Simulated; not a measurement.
# NCH5, CAM-B3LYP: a self-consistent calculation at fixed positions

Program: an electronic-structure code (development build), plane waves with its own PAW datasets. The system is an isolated atom, molecule or cluster in a periodic box.

## Input

Lengths are in Å, energies in eV and positions fractional. Keys for the starting density, mixing and convergence are left out.

```yaml
crystal:
  lattice:
    - [11.12787, 0.0, 0.0]
    - [0.0, 10.077369, 0.0]
    - [0.0, 0.0, 10.586927]
  atoms:
    - { symbol: "N", position: [0.459725893, 0.490810151, 0.553956348] }
    - { symbol: C, position: [0.548713825, 0.501593349, 0.450185973] }
    - { symbol: H, position: [0.375936477, 0.450485644, 0.513131836] }
    - { symbol: H, position: [0.481294814, 0.415125426, 0.604854914] }
    - { symbol: H, position: [0.543111301, 0.420221367, 0.402293211] }
    - { symbol: H, position: [0.624063523, 0.502162587, 0.505008781] }
    - { symbol: H, position: [0.53800648, 0.584874574, 0.395145086] }
kpoints:
  mp_grid: { grid: [1, 1, 1], shift: [0, 0, 0] }
magnetization:
  spin_polarized: false
scf:
  occupations: { method: fermi_dirac }
hamiltonian:
  pseudopotentials: { kind: paw }
  xc: cam_b3lyp
basis:
  ecutwfc: 420
```

## Result

- Free energy: -716.7075 eV per cell, -102.3868 eV per atom (its zero depends on the PAW datasets)
- Valence electrons: 14
- k-points at the start of the run: 1
- Spin: not polarised

Electrons near each atom are the smooth valence density's integral over a sphere (radii in Å: N 1.02, C 1.06, H 0.66). The spheres may overlap, only waves up to 11 Å⁻¹ are summed, and the values aren't ionic charges.

| Atom | Electrons |
|---|---|
| N 1 | 5.42 |
| C 2 | 4.96 |
| H 3 | 0.83 |
| H 4 | 1.08 |
| H 5 | 1.07 |
| H 6 | 0.98 |
| H 7 | 0.96 |

Long-wave Fourier components of the smooth valence density, as its integral over the cell times exp(-iG·r), in electrons:

| h k l | d, Å | Re | Im |
|---|---|---|---|
| 1 0 0 | 11.128 | -12.6 | 0.28 |
| 0 0 1 | 10.587 | -12.4 | 0.08 |
| 0 1 0 | 10.077 | -13.0 | -0.81 |
| 1 0 1 | 7.670 | 12.3 | -0.31 |
| 1 0 -1 | 7.670 | 9.98 | -0.15 |
| 1 1 0 | 7.470 | 11.4 | 0.46 |
| 1 -1 0 | 7.470 | 12.0 | -0.98 |
| 0 1 1 | 7.299 | 11.9 | 0.59 |
| 0 1 -1 | 7.299 | 11.3 | 0.86 |
| 1 1 1 | 6.103 | -11.6 | -0.34 |
| 1 1 -1 | 6.103 | -8.75 | -0.51 |
| 1 -1 1 | 6.103 | -11.4 | 1.04 |
| 1 -1 -1 | 6.103 | -9.90 | 0.67 |
| 2 0 0 | 5.564 | 9.15 | -0.40 |

This state isn't known to be the ground state.
